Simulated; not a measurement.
# Np2O2S2, a composed functional: a self-consistent calculation at fixed positions

Program: an electronic-structure code (development build), plane waves with its own PAW datasets. The cell matches entry 9009174 of the Crystallography Open Database, at 1.011 times its volume per atom.

## Input

Lengths are in Å, energies in eV and positions fractional. Keys for the starting density, mixing and convergence are left out.

```yaml
crystal:
  lattice:
    - [3.839537, 0.0, 0.0]
    - [0.0, 3.839537, 0.0]
    - [0.0, 0.0, 6.679288]
  atoms:
    - { symbol: Np, position: [0.0, 0.5, 0.2] }
    - { symbol: Np, position: [0.5, 0.0, 0.8] }
    - { symbol: O, position: [0.0, 0.0, 0.0] }
    - { symbol: O, position: [0.5, 0.5, 0.0] }
    - { symbol: S, position: [0.0, 0.5, 0.638] }
    - { symbol: S, position: [0.5, 0.0, 0.362] }
kpoints:
  mp_grid: { grid: [5, 5, 3], shift: [0.0, 0.0, 0.0] }
magnetization:
  spin_polarized: false
scf:
  occupations: { method: fermi_dirac }
  lower_state_search: standard
hamiltonian:
  pseudopotentials: { kind: paw }
  xc: { exchange: r2scan, correlation: pbe }
basis:
  ecutwfc: 500
```

## Result

- Free energy: -32096.5440 eV per cell, -5349.4240 eV per atom (its zero depends on the PAW datasets)
- Energy extrapolated to zero smearing: -32096.2934 eV per cell
- Valence electrons: 54
- k-points at the start of the run: 38 (the crystal's symmetry wasn't imposed)
- Spin: not polarised

Electrons near each atom are the smooth valence density's integral over a sphere (radii in Å: Np 1.40, O 0.95, S 1.32). The spheres may overlap, only waves up to 11 Å⁻¹ are summed, and the values aren't ionic charges.

| Atom | Electrons |
|---|---|
| Np 1 | 11.96 |
| Np 2 | 11.96 |
| O 3 | 5.78 |
| O 4 | 5.78 |
| S 5 | 5.44 |
| S 6 | 5.44 |

Long-wave Fourier components of the smooth valence density, as the integral over the cell of the density times exp(-iG·r), in electrons:

| h k l | d, Å | Re | Im |
|---|---|---|---|
| 0 0 1 | 6.679 | 12.3 | 0.00 |
| 0 1 0 | 3.840 | 0.03 | 0.00 |
| 1 0 0 | 3.840 | 0.03 | 0.00 |
| 0 0 2 | 3.340 | -3.51 | 0.00 |
| 0 1 1 | 3.329 | 0.00 | 9.24 |
| 0 1 -1 | 3.329 | 0.00 | -9.24 |
| 1 0 1 | 3.329 | 0.00 | -9.24 |
| 1 0 -1 | 3.329 | 0.00 | 9.24 |
| 1 1 0 | 2.715 | -6.97 | 0.00 |
| 1 -1 0 | 2.715 | -7.09 | 0.00 |
| 0 1 2 | 2.520 | -0.01 | 9.33 |
| 0 1 -2 | 2.520 | -0.01 | -9.33 |
| 1 0 2 | 2.520 | -0.01 | -9.33 |
| 1 0 -2 | 2.520 | -0.01 | 9.33 |

This state isn't known to be the ground state.
